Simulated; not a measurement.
# Mn4Dy2Si4, PBE: a self-consistent calculation at fixed positions

Program: an electronic-structure code (development build), plane waves with its own PAW datasets. The cell is disordered. It was generated, and needn't be a real material.

## Input

Lengths are in Å, energies in eV and positions fractional. Keys for the starting density, mixing and convergence are left out.

```yaml
crystal:
  lattice:
    - [5.966073, -0.088174, -0.213537]
    - [-0.371105, 5.367904, 0.775574]
    - [-1.878802, 0.196618, 5.514717]
  atoms:
    - { symbol: Mn, position: [0.753956, 0.789739, 0.118243] }
    - { symbol: Mn, position: [0.998512, 0.796187, 0.818215] }
    - { symbol: Mn, position: [0.939388, 0.395645, 0.429354] }
    - { symbol: Mn, position: [0.302474, 0.380601, 0.066432] }
    - { symbol: Dy, position: [0.788404, 0.295396, 0.863283] }
    - { symbol: Dy, position: [0.217817, 0.981804, 0.437542] }
    - { symbol: Si, position: [0.34639, 0.502498, 0.664185] }
    - { symbol: Si, position: [0.49854, 0.655651, 0.362565] }
    - { symbol: Si, position: [0.619468, 0.090522, 0.311506] }
    - { symbol: Si, position: [0.382508, 0.013099, 0.933807] }
kpoints:
  mp_grid: { grid: [3, 4, 4], shift: [0.0, 0.0, 0.0] }
magnetization:
  spin_polarized: false
scf:
  occupations: { method: fermi_dirac }
  lower_state_search: "off"
hamiltonian:
  pseudopotentials: { kind: paw }
  xc: pbe
basis:
  ecutwfc: 420
```

## Result

- Free energy: -39338.1049 eV per cell, -3933.8105 eV per atom (its zero depends on the PAW datasets)
- Energy extrapolated to zero smearing: -39337.2733 eV per cell
- Valence electrons: 116
- k-points at the start of the run: 26
- Spin: not polarised

Electrons near each atom are the smooth valence density's integral over a sphere (radii in Å: Mn 1.40, Dy 1.40, Si 1.40). The spheres may overlap, only waves up to 11 Å⁻¹ are summed, and the values aren't ionic charges.

| Atom | Electrons |
|---|---|
| Mn 1 | 14.59 |
| Mn 2 | 14.23 |
| Mn 3 | 14.42 |
| Mn 4 | 14.65 |
| Dy 5 | 18.03 |
| Dy 6 | 18.14 |
| Si 7 | 3.61 |
| Si 8 | 3.64 |
| Si 9 | 3.77 |
| Si 10 | 3.72 |

Long-wave Fourier components of the smooth valence density, as the integral over the cell of the density times exp(-iG·r), in electrons:

| h k l | d, Å | Re | Im |
|---|---|---|---|
| 1 0 0 | 5.577 | 20.7 | 3.30 |
| 0 0 1 | 5.367 | 9.14 | -2.84 |
| 0 1 0 | 5.336 | -0.31 | -5.27 |
| 1 0 -1 | 4.786 | 0.26 | 6.78 |
| 0 1 1 | 4.155 | -6.65 | -1.25 |
| 1 -1 -1 | 3.911 | 6.09 | 23.9 |
| 1 -1 0 | 3.898 | -0.47 | -13.2 |
| 1 1 0 | 3.814 | -1.48 | -5.50 |
| 0 1 -1 | 3.497 | -11.6 | 2.17 |
| 1 0 1 | 3.332 | -15.3 | 24.5 |
| 1 1 -1 | 3.294 | 3.89 | 9.29 |
| 1 1 1 | 2.952 | -10.1 | 48.9 |
| 2 0 -1 | 2.925 | -11.9 | -2.43 |
| 1 0 -2 | 2.833 | 2.75 | -34.1 |

This state isn't known to be the ground state. Spin polarisation was switched off, and a magnetic state may lie much lower.
